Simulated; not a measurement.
# ISb4O6Ba, r2SCAN: a self-consistent calculation at fixed positions

Program: an electronic-structure code (development build), plane waves with its own PAW datasets. The cell is a known structure type with other elements put in, at an estimated volume. It was generated, and needn't be a real material.

## Input

Lengths are in Å, energies in eV and positions fractional. Keys for the starting density, mixing and convergence are left out.

```yaml
crystal:
  lattice:
    - [2.78354, 4.821228, 0.0]
    - [-2.78354, 4.821228, 0.0]
    - [0.0, 0.0, 9.673197]
  atoms:
    - { symbol: I, position: [0.0, 0.0, 0.0] }
    - { symbol: Sb, position: [0.3333, 0.3334, 0.215] }
    - { symbol: Sb, position: [0.6666, 0.6667, 0.215] }
    - { symbol: Sb, position: [0.3333, 0.3334, 0.785] }
    - { symbol: Sb, position: [0.6667, 0.6667, 0.785] }
    - { symbol: O, position: [0.5, 0.5, 0.323] }
    - { symbol: O, position: [0.5, 0.0, 0.323] }
    - { symbol: O, position: [0.0, 0.5, 0.323] }
    - { symbol: O, position: [0.0, 0.5, 0.677] }
    - { symbol: O, position: [0.5, 0.0, 0.677] }
    - { symbol: O, position: [0.5, 0.5, 0.677] }
    - { symbol: Ba, position: [0.0, 0.0, 0.5] }
kpoints:
  mp_grid: { grid: [4, 4, 2], shift: [0.0, 0.0, 0.5] }
magnetization:
  spin_polarized: false
scf:
  occupations: { method: cold, width: 0.0334 }
  lower_state_search: "off"
hamiltonian:
  pseudopotentials: { kind: paw }
  xc: r2scan
basis:
  ecutwfc: 500
```

## Result

- Free energy: -42901.3947 eV per cell, -3575.1162 eV per atom (its zero depends on the PAW datasets)
- Energy extrapolated to zero smearing: -42901.3928 eV per cell
- Valence electrons: 123
- k-points at the start of the run: 10
- Spin: not polarised

Electrons near each atom are the smooth valence density's integral over a sphere (radii in Å: I 1.40, Sb 1.40, O 0.95, Ba 1.40). The spheres may overlap, only waves up to 11 Å⁻¹ are summed, and the values aren't ionic charges.

| Atom | Electrons |
|---|---|
| I 1 | 15.09 |
| Sb 2 | 13.72 |
| Sb 3 | 13.72 |
| Sb 4 | 13.72 |
| Sb 5 | 13.72 |
| O 6 | 5.85 |
| O 7 | 5.85 |
| O 8 | 5.85 |
| O 9 | 5.85 |
| O 10 | 5.85 |
| O 11 | 5.85 |
| Ba 12 | 7.24 |

Long-wave Fourier components of the smooth valence density, as its integral over the cell times exp(-iG·r), in electrons:

| h k l | d, Å | Re | Im |
|---|---|---|---|
| 0 0 1 | 9.673 | 4.17 | 0.00 |
| 0 0 2 | 4.837 | -41.8 | 0.00 |
| 0 1 0 | 4.821 | -14.6 | 0.01 |
| 1 1 0 | 4.821 | -14.6 | 0.00 |
| 1 0 0 | 4.821 | -14.6 | 0.00 |
| 0 1 1 | 4.315 | 7.21 | 0.00 |
| 0 1 -1 | 4.315 | 7.21 | 0.00 |
| 1 1 1 | 4.315 | 7.21 | 0.00 |
| 1 1 -1 | 4.315 | 7.22 | 0.01 |
| 1 0 1 | 4.315 | 7.21 | 0.00 |
| 1 0 -1 | 4.315 | 7.22 | -0.01 |
| 0 1 2 | 3.414 | 38.6 | -0.01 |
| 0 1 -2 | 3.414 | 38.6 | -0.01 |
| 1 1 2 | 3.414 | 38.6 | -0.01 |

This state isn't known to be the ground state.
